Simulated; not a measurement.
# O4N4Gd4, PBE: a self-consistent calculation at fixed positions

Program: an electronic-structure code (development build), plane waves with its own PAW datasets. The cell is a known structure type with other elements put in, then strained and with its atoms displaced. It was generated, and needn't be a real material.

## Input

Lengths are in Å, energies in eV and positions fractional. Keys for the starting density, mixing and convergence are left out.

```yaml
crystal:
  lattice:
    - [5.692171, 0.128165, 0.064855]
    - [0.12979, 5.783804, 0.097062]
    - [-0.989606, 0.074772, 5.658789]
  atoms:
    - { symbol: O, position: [0.070746, 0.332195, 0.350091] }
    - { symbol: O, position: [0.946911, 0.818677, 0.186382] }
    - { symbol: O, position: [0.961479, 0.690054, 0.668475] }
    - { symbol: O, position: [0.066361, 0.174387, 0.847323] }
    - { symbol: "N", position: [0.442005, 0.745089, 0.488549] }
    - { symbol: "N", position: [0.574216, 0.254359, 0.00409] }
    - { symbol: "N", position: [0.537517, 0.241768, 0.515442] }
    - { symbol: "N", position: [0.454065, 0.737242, 0.97105] }
    - { symbol: Gd, position: [0.318778, 0.044453, 0.234596] }
    - { symbol: Gd, position: [0.728535, 0.527579, 0.291145] }
    - { symbol: Gd, position: [0.71197, 0.952115, 0.784805] }
    - { symbol: Gd, position: [0.297075, 0.454122, 0.690066] }
kpoints:
  mp_grid: { grid: [3, 3, 3], shift: [0.0, 0.5, 0.5] }
magnetization:
  spin_polarized: false
scf:
  occupations: { method: fermi_dirac }
  lower_state_search: "off"
hamiltonian:
  pseudopotentials: { kind: paw }
  xc: pbe
basis:
  ecutwfc: 420
```

## Result

- Free energy: -41110.8042 eV per cell, -3425.9004 eV per atom (its zero depends on the PAW datasets)
- Energy extrapolated to zero smearing: -41109.6157 eV per cell
- Valence electrons: 116
- k-points at the start of the run: 14
- Spin: not polarised

Electrons near each atom are the smooth valence density's integral over a sphere (radii in Å: O 0.95, N 1.02, Gd 1.40). The spheres may overlap, only waves up to 11 Å⁻¹ are summed, and the values aren't ionic charges.

| Atom | Electrons |
|---|---|
| O 1 | 5.56 |
| O 2 | 5.44 |
| O 3 | 5.50 |
| O 4 | 5.44 |
| N 5 | 4.63 |
| N 6 | 4.55 |
| N 7 | 4.71 |
| N 8 | 4.52 |
| Gd 9 | 15.91 |
| Gd 10 | 15.90 |
| Gd 11 | 15.92 |
| Gd 12 | 16.03 |

Long-wave Fourier components of the smooth valence density, as its integral over the cell times exp(-iG·r), in electrons:

| h k l | d, Å | Re | Im |
|---|---|---|---|
| 0 1 0 | 5.777 | -0.73 | -0.94 |
| 0 0 1 | 5.667 | -5.32 | -0.21 |
| 1 0 0 | 5.613 | -12.2 | 0.12 |
| 1 0 -1 | 4.357 | -0.03 | 4.57 |
| 1 1 0 | 4.130 | -16.3 | 2.64 |
| 0 1 1 | 4.115 | 14.3 | 1.47 |
| 0 1 -1 | 3.980 | 17.2 | -0.14 |
| 1 -1 0 | 3.929 | 11.1 | -1.60 |
| 1 0 1 | 3.700 | 0.75 | 3.84 |
| 1 1 -1 | 3.501 | 41.2 | -4.56 |
| 1 -1 -1 | 3.457 | 40.9 | -3.80 |
| 1 1 1 | 3.196 | -32.7 | 1.32 |
| 1 -1 1 | 3.041 | -35.9 | 4.97 |
| 0 2 0 | 2.889 | 11.1 | 2.09 |

This state isn't known to be the ground state.
